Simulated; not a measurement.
# I4Ho4O2, r2SCAN +U: a self-consistent calculation at fixed positions

Program: an electronic-structure code (development build), plane waves with its own PAW datasets. The cell is a known structure type with other elements put in, at an estimated volume. It was generated, and needn't be a real material.

## Input

Lengths are in Å, energies in eV and positions fractional. Keys for the starting density, mixing and convergence are left out.

```yaml
crystal:
  lattice:
    - [0.0, 0.0, 6.3570374]
    - [7.27748612, 0.0, 0.0]
    - [3.63874356, 6.35968797, -3.1785187]
  atoms:
    - { symbol: I, position: [0.84922, 0.29914, 0.69844] }
    - { symbol: I, position: [0.15078, 0.70086, 0.30156] }
    - { symbol: I, position: [0.65078, 0.99758, 0.30156] }
    - { symbol: I, position: [0.34922, 0.00242, 0.69844] }
    - { symbol: Ho, position: [0.59013, 0.58214, 0.18026] }
    - { symbol: Ho, position: [0.40987, 0.41786, 0.81974] }
    - { symbol: Ho, position: [0.90987, 0.7624, 0.81974] }
    - { symbol: Ho, position: [0.09013, 0.2376, 0.18026] }
    - { symbol: O, position: [0.25, 0.5, 0.0] }
    - { symbol: O, position: [0.75, 0.5, 0.0] }
kpoints:
  mp_grid: { grid: [3, 3, 3], shift: [0.0, 0.0, 0.0] }
magnetization:
  spin_polarized: false
scf:
  occupations: { method: fermi_dirac, width: 0.0259 }
hamiltonian:
  pseudopotentials: { kind: paw }
  xc: r2scan
  hubbard:
    projectors: all-electron-ortho-atomic
    sites: [{ species: Ho, l: f, u_eff: 7.44 }]
basis:
  ecutwfc: 500
```

## Result

- Free energy: -76568.6300 eV per cell, -7656.8630 eV per atom (its zero depends on the PAW datasets)
- Energy extrapolated to zero smearing: -76568.5734 eV per cell
- Valence electrons: 164
- k-points at the start of the run: 14 (the crystal's symmetry wasn't imposed)
- Spin: not polarised

Electrons near each atom are the smooth valence density's integral over a sphere (radii in Å: I 1.40, Ho 1.40, O 0.95). The spheres may overlap, only waves up to 11 Å⁻¹ are summed, and the values aren't ionic charges.

| Atom | Electrons |
|---|---|
| I 1 | 15.15 |
| I 2 | 15.15 |
| I 3 | 15.15 |
| I 4 | 15.15 |
| Ho 5 | 18.93 |
| Ho 6 | 18.93 |
| Ho 7 | 18.93 |
| Ho 8 | 18.93 |
| O 9 | 5.71 |
| O 10 | 5.71 |

Eigenvalues of the Hubbard occupation matrices (for one spin):

- Ho 5 4f: 0.00 0.39 1.00 1.00 1.00 1.00 1.00
- Ho 6 4f: 0.00 0.39 1.00 1.00 1.00 1.00 1.00
- Ho 7 4f: 0.00 0.39 1.00 1.00 1.00 1.00 1.00
- Ho 8 4f: 0.00 0.39 1.00 1.00 1.00 1.00 1.00

Long-wave Fourier components of the smooth valence density, as its integral over the cell times exp(-iG·r), in electrons:

| h k l | d, Å | Re | Im |
|---|---|---|---|
| 0 0 1 | 6.360 | 24.0 | 0.00 |
| 0 1 1 | 6.317 | -20.1 | 0.00 |
| 0 1 0 | 6.317 | -20.1 | 0.00 |
| 1 1 0 | 4.788 | 0.00 | 0.02 |
| 1 -1 -1 | 4.788 | 0.00 | 0.02 |
| 1 1 1 | 3.825 | -13.0 | -0.01 |
| 1 -1 -2 | 3.825 | -13.0 | -0.01 |
| 1 1 -1 | 3.825 | 13.0 | -0.01 |
| 1 -1 0 | 3.825 | 13.0 | -0.01 |
| 0 1 2 | 3.663 | -33.6 | 0.00 |
| 0 1 -1 | 3.663 | -33.6 | 0.00 |
| 0 2 1 | 3.639 | -37.6 | 0.00 |
| 0 0 2 | 3.180 | -60.5 | 0.00 |
| 2 0 -1 | 3.179 | 89.4 | 0.00 |

This state isn't known to be the ground state.
